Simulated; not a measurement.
# Tm2Ga2, a composed functional +U: a self-consistent calculation at fixed positions

Program: an electronic-structure code (development build), plane waves with its own PAW datasets. The cell is a known structure type with other elements put in, at an estimated volume. It was generated, and needn't be a real material.

## Input

Lengths are in Å, energies in eV and positions fractional. Keys for the starting density, mixing and convergence are left out.

```yaml
crystal:
  lattice:
    - [4.21126673, 0.0, 0.0]
    - [2.10563337, -5.34261219, 0.0]
    - [0.0, 0.0, -4.07828973]
  atoms:
    - { symbol: Tm, position: [0.138, 0.724, 0.75] }
    - { symbol: Tm, position: [0.862, 0.276, 0.25] }
    - { symbol: Ga, position: [0.417, 0.166, 0.75] }
    - { symbol: Ga, position: [0.583, 0.834, 0.25] }
kpoints:
  mp_grid: { grid: [5, 4, 5], shift: [0.5, 0.0, 0.0] }
magnetization:
  spin_polarized: false
scf:
  occupations: { method: fermi_dirac, width: 0.0836 }
hamiltonian:
  pseudopotentials: { kind: paw }
  xc: { exchange: rpbe, correlation: lyp }
  hubbard:
    projectors: all-electron-ortho-atomic
    sites: [{ species: Tm, l: f, u: 6.68, j: 0.89 }]
basis:
  ecutwfc: 420
```

## Result

- Free energy: -33400.6205 eV per cell, -8350.1551 eV per atom (its zero depends on the PAW datasets)
- Energy extrapolated to zero smearing: -33400.5111 eV per cell
- Valence electrons: 72
- k-points at the start of the run: 33
- Spin: not polarised

Electrons near each atom are the smooth valence density's integral over a sphere (radii in Å: Tm 1.40, Ga 1.40). The spheres may overlap, only waves up to 11 Å⁻¹ are summed, and the values aren't ionic charges.

| Atom | Electrons |
|---|---|
| Tm 1 | 20.91 |
| Tm 2 | 20.91 |
| Ga 3 | 12.17 |
| Ga 4 | 12.17 |

Eigenvalues of the Hubbard occupation matrices (for one spin):

- Tm 1 4f: 0.40 1.00 1.00 1.00 1.00 1.00 1.00
- Tm 2 4f: 0.40 1.00 1.00 1.00 1.00 1.00 1.00

Long-wave Fourier components of the smooth valence density, as its integral over the cell times exp(-iG·r), in electrons:

| h k l | d, Å | Re | Im |
|---|---|---|---|
| 0 1 0 | 5.343 | 5.07 | 0.00 |
| 1 0 0 | 3.918 | 5.32 | 0.00 |
| 1 1 0 | 3.918 | 5.32 | 0.00 |
| 0 1 1 | 3.242 | -16.0 | 0.00 |
| 0 1 -1 | 3.242 | 16.0 | 0.00 |
| 1 0 1 | 2.825 | 32.1 | 0.00 |
| 1 0 -1 | 2.825 | -32.1 | 0.00 |
| 1 1 1 | 2.825 | -32.1 | 0.00 |
| 1 1 -1 | 2.825 | 32.1 | 0.00 |
| 1 2 0 | 2.720 | -25.6 | 0.00 |
| 1 -1 0 | 2.720 | -25.6 | 0.00 |
| 0 2 0 | 2.671 | -36.5 | 0.00 |
| 1 2 1 | 2.263 | -28.5 | 0.00 |
| 1 2 -1 | 2.263 | 28.5 | 0.00 |

This state isn't known to be the ground state.
